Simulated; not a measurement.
# BaMoP2O8, r2SCAN +U: a self-consistent calculation at fixed positions

Program: an electronic-structure code (development build), plane waves with its own PAW datasets. The cell is a slab in vacuum. It was generated, and needn't be a real material.

## Input

Lengths are in Å, energies in eV and positions fractional. Keys for the starting density, mixing and convergence are left out.

```yaml
crystal:
  lattice:
    - [4.902727, 0.0, 0.0]
    - [2.032562, -4.456961, 0.0]
    - [0.0, 0.0, 23.57013947]
  atoms:
    - { symbol: Ba, position: [0.093363, 0.040705, 0.61094395] }
    - { symbol: Mo, position: [0.026489, 0.015103, 0.43642091] }
    - { symbol: P, position: [0.657106, 0.673441, 0.50476722] }
    - { symbol: P, position: [0.372187, 0.396384, 0.36062578] }
    - { symbol: O, position: [0.8277, 0.338201, 0.4987208] }
    - { symbol: O, position: [0.735227, 0.234309, 0.38039448] }
    - { symbol: O, position: [0.250282, 0.761848, 0.37776756] }
    - { symbol: O, position: [0.331775, 0.799257, 0.49849722] }
    - { symbol: O, position: [0.796957, 0.789107, 0.45640212] }
    - { symbol: O, position: [0.265466, 0.251582, 0.41277033] }
    - { symbol: O, position: [0.773173, 0.698394, 0.56634514] }
    - { symbol: O, position: [0.426931, 0.378291, 0.63937422] }
kpoints:
  mp_grid: { grid: [4, 4, 1], shift: [0.5, 0.5, 0.0] }
magnetization:
  spin_polarized: false
scf:
  occupations: { method: fermi_dirac }
  lower_state_search: "off"
hamiltonian:
  pseudopotentials: { kind: paw }
  xc: r2scan
  hubbard:
    projectors: all-electron-ortho-atomic
    sites: [{ species: Mo, l: d, u_eff: 2.71 }]
efield:
  axis: 3
  dipole_correction: true
  amplitude: 0.175
basis:
  ecutwfc: 500
```

## Result

- Free energy: -16997.9646 eV per cell, -1416.4971 eV per atom (its zero depends on the PAW datasets)
- Energy extrapolated to zero smearing: -16997.8023 eV per cell
- Valence electrons: 82
- k-points at the start of the run: 8
- Spin: not polarised

Electrons near each atom are the smooth valence density's integral over a sphere (radii in Å: Ba 1.40, Mo 1.40, P 1.39, O 0.95). The spheres may overlap, only waves up to 11 Å⁻¹ are summed, and the values aren't ionic charges.

| Atom | Electrons |
|---|---|
| Ba 1 | 7.26 |
| Mo 2 | 13.12 |
| P 3 | 10.04 |
| P 4 | 6.59 |
| O 5 | 5.98 |
| O 6 | 5.82 |
| O 7 | 5.84 |
| O 8 | 6.04 |
| O 9 | 5.96 |
| O 10 | 5.86 |
| O 11 | 5.81 |
| O 12 | 5.37 |

Eigenvalues of the Hubbard occupation matrices (for one spin):

- Mo 2 4d: 0.31 0.33 0.36 0.37 0.57

Long-wave Fourier components of the smooth valence density, as its integral over the cell times exp(-iG·r), in electrons:

| h k l | d, Å | Re | Im |
|---|---|---|---|
| 0 0 1 | 23.570 | -69.0 | -8.79 |
| 0 0 2 | 11.785 | 37.6 | 14.8 |
| 0 0 3 | 7.857 | -5.14 | -16.6 |
| 0 0 4 | 5.893 | -13.4 | 14.5 |
| 0 0 5 | 4.714 | 14.2 | -9.83 |
| 1 0 0 | 4.461 | 7.42 | -1.81 |
| 0 1 0 | 4.457 | 7.16 | -0.08 |
| 1 0 1 | 4.383 | -10.2 | -3.59 |
| 1 0 -1 | 4.383 | -5.95 | 1.75 |
| 0 1 1 | 4.379 | -8.51 | -5.84 |
| 0 1 -1 | 4.379 | -5.77 | 0.94 |
| 1 0 2 | 4.172 | 12.6 | 11.8 |
| 1 0 -2 | 4.172 | 4.83 | 2.28 |
| 0 1 2 | 4.169 | 9.48 | 14.4 |

This state isn't known to be the ground state.
